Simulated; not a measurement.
# Pb2CoTeO6, r2SCAN: a self-consistent calculation at fixed positions

Program: an electronic-structure code (development build), plane waves with its own PAW datasets. The cell is a slab in vacuum. It was generated, and needn't be a real material.

## Input

Lengths are in Å, energies in eV and positions fractional. Keys for the starting density, mixing and convergence are left out.

```yaml
crystal:
  lattice:
    - [5.750791, 0.0, 0.0]
    - [0.049251, 5.954023, 0.0]
    - [0.0, 0.0, 19.22360848]
  atoms:
    - { symbol: Pb, position: [0.129733, 0.634279, 0.44216464] }
    - { symbol: Pb, position: [0.629913, 0.112932, 0.44830033] }
    - { symbol: Co, position: [0.625501, 0.611838, 0.55783536] }
    - { symbol: Te, position: [0.146383, 0.127401, 0.55132566] }
    - { symbol: O, position: [0.108872, 0.126467, 0.45337514] }
    - { symbol: O, position: [0.890772, 0.347847, 0.55491484] }
    - { symbol: O, position: [0.620376, 0.625141, 0.44637826] }
    - { symbol: O, position: [0.352357, 0.899321, 0.55744964] }
    - { symbol: O, position: [0.878209, 0.873669, 0.55142063] }
    - { symbol: O, position: [0.327767, 0.364766, 0.55176341] }
kpoints:
  mp_grid: { grid: [3, 3, 1], shift: [0.0, 0.0, 0.0] }
magnetization:
  spin_polarized: false
scf:
  occupations: { method: fermi_dirac }
  lower_state_search: "off"
hamiltonian:
  pseudopotentials: { kind: paw }
  xc: r2scan
efield:
  axis: 3
  dipole_correction: true
  amplitude: -0.047
basis:
  ecutwfc: 500
```

## Result

- Free energy: -39367.8402 eV per cell, -3936.7840 eV per atom (its zero depends on the PAW datasets)
- Energy extrapolated to zero smearing: -39367.7965 eV per cell
- Valence electrons: 97
- k-points at the start of the run: 5
- Spin: not polarised

Electrons near each atom are the smooth valence density's integral over a sphere (radii in Å: Pb 1.40, Co 1.39, Te 1.40, O 0.95). The spheres may overlap, only waves up to 11 Å⁻¹ are summed, and the values aren't ionic charges.

| Atom | Electrons |
|---|---|
| Pb 1 | 11.63 |
| Pb 2 | 11.65 |
| Co 3 | 15.91 |
| Te 4 | 15.37 |
| O 5 | 5.69 |
| O 6 | 5.62 |
| O 7 | 5.43 |
| O 8 | 5.73 |
| O 9 | 5.52 |
| O 10 | 5.79 |

Long-wave Fourier components of the smooth valence density, as its integral over the cell times exp(-iG·r), in electrons:

| h k l | d, Å | Re | Im |
|---|---|---|---|
| 0 0 1 | 19.224 | -90.4 | 6.06 |
| 0 0 2 | 9.612 | 72.0 | -11.3 |
| 0 0 3 | 6.408 | -45.8 | 15.1 |
| 0 1 0 | 5.954 | 0.09 | -0.02 |
| 1 0 0 | 5.751 | -0.08 | -1.20 |
| 0 1 1 | 5.688 | 0.45 | -0.23 |
| 0 1 -1 | 5.688 | -1.04 | 0.79 |
| 1 0 1 | 5.509 | 0.15 | 0.46 |
| 1 0 -1 | 5.509 | -0.13 | 1.82 |
| 0 1 2 | 5.062 | -0.37 | 0.10 |
| 0 1 -2 | 5.062 | 2.11 | -2.06 |
| 1 0 2 | 4.935 | -0.05 | 0.25 |
| 1 0 -2 | 4.935 | 0.49 | -2.20 |
| 0 0 4 | 4.806 | 17.1 | -16.8 |

This state isn't known to be the ground state.
